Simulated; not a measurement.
# Ba2ZnF8, LDA: a self-consistent calculation at fixed positions

Program: an electronic-structure code (development build), plane waves with its own PAW datasets. The cell is a crystal's, with a point defect. It was generated, and needn't be a real material.

## Input

Lengths are in Å, energies in eV and positions fractional. Keys for the starting density, mixing and convergence are left out.

```yaml
crystal:
  lattice:
    - [4.387996, 0.071295, -0.001925]
    - [2.070542, -7.168456, 0.215885]
    - [0.00268, 0.174391, -5.665543]
  atoms:
    - { symbol: Ba, position: [0.859992, 0.287517, 0.47443] }
    - { symbol: Ba, position: [0.116264, 0.711228, 0.984589] }
    - { symbol: Zn, position: [0.42347, 0.185035, 0.003608] }
    - { symbol: F, position: [0.31004, 0.398236, 0.191856] }
    - { symbol: F, position: [0.708843, 0.597171, 0.698568] }
    - { symbol: F, position: [0.320846, 0.358738, 0.747564] }
    - { symbol: F, position: [0.660776, 0.642961, 0.223551] }
    - { symbol: F, position: [0.456185, 0.071204, 0.335508] }
    - { symbol: F, position: [0.531331, 0.937834, 0.835582] }
    - { symbol: F, position: [0.928309, 0.143714, 0.019872] }
    - { symbol: F, position: [0.115682, 0.83797, 0.505259] }
kpoints:
  mp_grid: { grid: [4, 3, 3], shift: [0.5, 0.5, 0.0] }
magnetization:
  spin_polarized: false
scf:
  occupations: { method: gaussian, width: 0.2053 }
  lower_state_search: "off"
hamiltonian:
  pseudopotentials: { kind: paw }
  xc: lda
basis:
  ecutwfc: 420
```

## Result

- Free energy: -21161.3350 eV per cell, -1923.7577 eV per atom (its zero depends on the PAW datasets)
- Energy extrapolated to zero smearing: -21161.1790 eV per cell
- Valence electrons: 88
- k-points at the start of the run: 18
- Spin: not polarised

Electrons near each atom are the smooth valence density's integral over a sphere (radii in Å: Ba 1.40, Zn 1.40, F 0.96). The spheres may overlap, only waves up to 11 Å⁻¹ are summed, and the values aren't ionic charges.

| Atom | Electrons |
|---|---|
| Ba 1 | 7.32 |
| Ba 2 | 7.30 |
| Zn 3 | 11.80 |
| F 4 | 6.69 |
| F 5 | 6.54 |
| F 6 | 6.66 |
| F 7 | 6.53 |
| F 8 | 6.57 |
| F 9 | 6.57 |
| F 10 | 6.64 |
| F 11 | 6.42 |

Long-wave Fourier components of the smooth valence density, as its integral over the cell times exp(-iG·r), in electrons:

| h k l | d, Å | Re | Im |
|---|---|---|---|
| 0 1 0 | 7.191 | 1.23 | -9.98 |
| 0 0 1 | 5.658 | 11.6 | -1.12 |
| 0 1 -1 | 4.584 | 7.83 | -6.34 |
| 0 1 1 | 4.321 | -0.33 | -7.82 |
| 1 0 0 | 4.235 | -12.7 | -5.85 |
| 1 1 0 | 4.157 | -10.8 | 5.28 |
| 0 2 0 | 3.595 | -9.22 | -7.43 |
| 1 0 1 | 3.419 | -8.65 | -4.64 |
| 1 1 -1 | 3.379 | -8.18 | 11.6 |
| 1 0 -1 | 3.363 | -5.75 | -5.71 |
| 1 1 1 | 3.321 | -7.32 | 8.27 |
| 1 -1 0 | 3.291 | 5.39 | -9.70 |
| 1 2 0 | 3.184 | 8.29 | 7.89 |
| 0 2 -1 | 3.122 | 3.99 | -14.3 |

This state isn't known to be the ground state.
